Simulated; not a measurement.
# SmO6C3H3, r2SCAN: a self-consistent calculation at fixed positions

Program: an electronic-structure code (development build), plane waves with its own PAW datasets. The cell matches entry 2209751 of the Crystallography Open Database, at 1.029 times its volume per atom.

## Input

Lengths are in Å, energies in eV and positions fractional. Keys for the starting density, mixing and convergence are left out.

```yaml
crystal:
  lattice:
    - [5.301685, 3.060924, 1.348091]
    - [-5.301685, 3.060924, 1.348091]
    - [0.0, -6.121858, 1.348091]
  atoms:
    - { symbol: Sm, position: [0.8458, 0.8457, 0.8458] }
    - { symbol: O, position: [0.9631, 0.5658, 0.9631] }
    - { symbol: O, position: [0.9631, 0.9631, 0.5658] }
    - { symbol: O, position: [0.5658, 0.9631, 0.9631] }
    - { symbol: O, position: [0.2575, 0.514, 0.2575] }
    - { symbol: O, position: [0.2575, 0.2575, 0.514] }
    - { symbol: O, position: [0.514, 0.2575, 0.2575] }
    - { symbol: C, position: [0.2319, 0.6942, 0.2319] }
    - { symbol: C, position: [0.2319, 0.2319, 0.6942] }
    - { symbol: C, position: [0.6942, 0.2319, 0.2319] }
    - { symbol: H, position: [0.468779, 0.984352, 0.468779] }
    - { symbol: H, position: [0.468779, 0.468779, 0.984351] }
    - { symbol: H, position: [0.984352, 0.468779, 0.468779] }
kpoints:
  mp_grid: { grid: [5, 5, 5], shift: [0.5, 0.5, 0.5] }
magnetization:
  spin_polarized: false
scf:
  occupations: { method: fermi_dirac, width: 0.0242 }
  lower_state_search: standard
hamiltonian:
  pseudopotentials: { kind: paw }
  xc: r2scan
basis:
  ecutwfc: 500
```

## Result

- Free energy: -12470.8999 eV per cell, -959.3000 eV per atom (its zero depends on the PAW datasets)
- Energy extrapolated to zero smearing: -12470.8702 eV per cell
- Valence electrons: 67
- k-points at the start of the run: 39
- Spin: not polarised

Electrons near each atom are the smooth valence density's integral over a sphere (radii in Å: Sm 1.40, O 0.95, C 1.06, H 0.66). The spheres may overlap, only waves up to 11 Å⁻¹ are summed, and the values aren't ionic charges.

| Atom | Electrons |
|---|---|
| Sm 1 | 13.44 |
| O 2 | 6.01 |
| O 3 | 6.01 |
| O 4 | 6.01 |
| O 5 | 5.99 |
| O 6 | 5.98 |
| O 7 | 5.98 |
| C 8 | 5.60 |
| C 9 | 5.60 |
| C 10 | 5.60 |
| H 11 | 0.90 |
| H 12 | 0.90 |
| H 13 | 0.90 |

Long-wave Fourier components of the smooth valence density, as its integral over the cell times exp(-iG·r), in electrons:

| h k l | d, Å | Re | Im |
|---|---|---|---|
| 0 1 -1 | 5.302 | 10.4 | 0.01 |
| 1 -1 0 | 5.302 | 10.4 | -0.01 |
| 1 0 -1 | 5.302 | 10.4 | 0.00 |
| 0 0 1 | 3.701 | 4.42 | 0.31 |
| 1 0 0 | 3.701 | 4.42 | 0.31 |
| 0 1 0 | 3.701 | 4.42 | 0.32 |
| 1 -2 1 | 3.061 | -5.16 | -1.21 |
| 1 1 -2 | 3.061 | -5.16 | -1.19 |
| 2 -1 -1 | 3.061 | -5.16 | 1.19 |
| 1 -1 1 | 3.035 | -9.74 | 14.4 |
| 1 1 -1 | 3.035 | -9.76 | 14.5 |
| 1 -1 -1 | 3.035 | -9.76 | -14.5 |
| 0 2 -2 | 2.651 | 16.7 | 0.01 |
| 2 -2 0 | 2.651 | 16.7 | -0.01 |

This state isn't known to be the ground state.
